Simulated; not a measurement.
# Mg3S3Co2Nb2Sn2, a composed functional: a self-consistent calculation at fixed positions

Program: an electronic-structure code (development build), plane waves with its own PAW datasets. The cell is a stack of two films. It was generated, and needn't be a real material.

## Input

Lengths are in Å, energies in eV and positions fractional. Keys for the starting density, mixing and convergence are left out.

```yaml
crystal:
  lattice:
    - [4.040053, -3.3e-05, -1.8e-05]
    - [2.020055, -3.498777, -2.5e-05]
    - [-7.5e-05, 7.5e-05, 16.539155]
  atoms:
    - { symbol: Mg, position: [0.971714, 0.995773, 0.042447] }
    - { symbol: Mg, position: [0.268931, 0.35563, 0.205913] }
    - { symbol: Mg, position: [0.652335, 0.682842, 0.358881] }
    - { symbol: S, position: [0.656709, 0.6474, 0.123683] }
    - { symbol: S, position: [0.970143, 0.986865, 0.289593] }
    - { symbol: S, position: [0.337691, 0.351171, 0.445972] }
    - { symbol: Co, position: [0.334277, 0.884457, 0.680491], spin: 3.0 }
    - { symbol: Co, position: [0.712378, 0.146138, 0.924348], spin: -3.0 }
    - { symbol: Nb, position: [0.065009, 0.466936, 0.626886], spin: 1.0 }
    - { symbol: Nb, position: [0.407842, 0.84328, 0.863267], spin: -1.0 }
    - { symbol: Sn, position: [0.708804, 0.203409, 0.560283] }
    - { symbol: Sn, position: [0.058639, 0.516536, 0.802001] }
kpoints:
  mp_grid: { grid: [5, 5, 1], shift: [0.0, 0.0, 0.5] }
magnetization:
  spin_polarized: true
scf:
  occupations: { method: fermi_dirac, width: 0.0883 }
hamiltonian:
  pseudopotentials: { kind: paw }
  xc: { exchange: { rpw86: 0.59, pbe: 0.41 }, correlation: pbe }
basis:
  ecutwfc: 420
```

## Result

- Free energy: -40061.2776 eV per cell, -3338.4398 eV per atom (its zero depends on the PAW datasets)
- Energy extrapolated to zero smearing: -40061.2088 eV per cell
- Valence electrons: 136
- k-points at the start of the run: 13
- Spin: collinear, with every site's spin moment under 0.01 μB

Electrons near each atom are the smooth valence density's integral over a sphere (radii in Å: Mg 1.40, S 1.32, Co 1.39, Nb 1.40, Sn 1.40). The spheres may overlap, only waves up to 11 Å⁻¹ are summed, and the values aren't ionic charges.

| Atom | Electrons |
|---|---|
| Mg 1 | 9.09 |
| Mg 2 | 8.84 |
| Mg 3 | 8.89 |
| S 4 | 5.39 |
| S 5 | 5.43 |
| S 6 | 5.43 |
| Co 7 | 16.81 |
| Co 8 | 16.81 |
| Nb 9 | 11.81 |
| Nb 10 | 11.68 |
| Sn 11 | 12.76 |
| Sn 12 | 12.67 |

Long-wave Fourier components of the smooth valence density, as its integral over the cell times exp(-iG·r), in electrons:

| h k l | d, Å | Re | Im |
|---|---|---|---|
| 0 0 1 | 16.539 | 2.12 | 28.3 |
| 0 0 2 | 8.270 | -6.05 | -0.28 |
| 0 0 3 | 5.513 | 6.29 | 19.7 |
| 0 0 4 | 4.135 | -22.5 | 3.04 |
| 1 1 0 | 3.499 | 2.20 | 1.06 |
| 0 1 0 | 3.499 | 7.81 | -3.22 |
| 1 0 0 | 3.499 | -1.16 | 0.35 |
| 1 1 -1 | 3.423 | 3.09 | 7.27 |
| 1 1 1 | 3.423 | 15.9 | 7.58 |
| 0 1 -1 | 3.423 | 16.9 | -7.79 |
| 1 0 -1 | 3.423 | -4.54 | 5.94 |
| 1 0 1 | 3.423 | 14.2 | 7.31 |
| 0 1 1 | 3.423 | 9.65 | 5.74 |
| 0 0 5 | 3.308 | -0.25 | -6.58 |

This state isn't known to be the ground state.
